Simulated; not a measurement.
# Y2O2Cl2, PBE: a self-consistent calculation at fixed positions

Program: an electronic-structure code (development build), plane waves with its own PAW datasets. The cell matches entry 9009190 of the Crystallography Open Database, at 0.972 times its volume per atom.

## Input

Lengths are in Å, energies in eV and positions fractional. Keys for the starting density, mixing and convergence are left out.

```yaml
crystal:
  lattice:
    - [3.865782, 0.0, 0.0]
    - [0.0, 3.865782, 0.0]
    - [0.0, 0.0, 6.534093]
  atoms:
    - { symbol: "Y", position: [0.0, 0.5, 0.18] }
    - { symbol: "Y", position: [0.5, 0.0, 0.82] }
    - { symbol: O, position: [0.0, 0.0, 0.0] }
    - { symbol: O, position: [0.5, 0.5, 0.0] }
    - { symbol: Cl, position: [0.0, 0.5, 0.64] }
    - { symbol: Cl, position: [0.5, 0.0, 0.36] }
kpoints:
  mp_grid: { grid: [5, 5, 3], shift: [0.0, 0.0, 0.0] }
magnetization:
  spin_polarized: false
scf:
  occupations: { method: fermi_dirac }
  lower_state_search: "off"
hamiltonian:
  pseudopotentials: { kind: paw }
  xc: pbe
basis:
  ecutwfc: 420
```

## Result

- Free energy: -11004.4562 eV per cell, -1834.0760 eV per atom (its zero depends on the PAW datasets)
- Energy extrapolated to zero smearing: -11004.4562 eV per cell
- Valence electrons: 48
- k-points at the start of the run: 12
- Spin: not polarised

Electrons near each atom are the smooth valence density's integral over a sphere (radii in Å: Y 1.40, O 0.95, Cl 1.28). The spheres may overlap, only waves up to 11 Å⁻¹ are summed, and the values aren't ionic charges.

| Atom | Electrons |
|---|---|
| Y 1 | 8.96 |
| Y 2 | 8.96 |
| O 3 | 5.75 |
| O 4 | 5.75 |
| Cl 5 | 6.29 |
| Cl 6 | 6.29 |

Long-wave Fourier components of the smooth valence density, as its integral over the cell times exp(-iG·r), in electrons:

| h k l | d, Å | Re | Im |
|---|---|---|---|
| 0 0 1 | 6.534 | 11.5 | 0.00 |
| 0 1 1 | 3.327 | 0.00 | 4.35 |
| 0 1 -1 | 3.327 | 0.00 | -4.35 |
| 1 0 1 | 3.327 | 0.00 | -4.35 |
| 1 0 -1 | 3.327 | 0.00 | 4.35 |
| 0 0 2 | 3.267 | 0.93 | 0.00 |
| 1 1 0 | 2.733 | -6.96 | 0.00 |
| 1 -1 0 | 2.733 | -6.96 | 0.00 |
| 1 1 1 | 2.522 | 7.80 | 0.00 |
| 1 1 -1 | 2.522 | 7.80 | 0.00 |
| 1 -1 1 | 2.522 | 7.80 | 0.00 |
| 1 -1 -1 | 2.522 | 7.80 | 0.00 |
| 0 1 2 | 2.495 | 0.00 | 11.5 |
| 0 1 -2 | 2.495 | 0.00 | -11.5 |

This state isn't known to be the ground state.
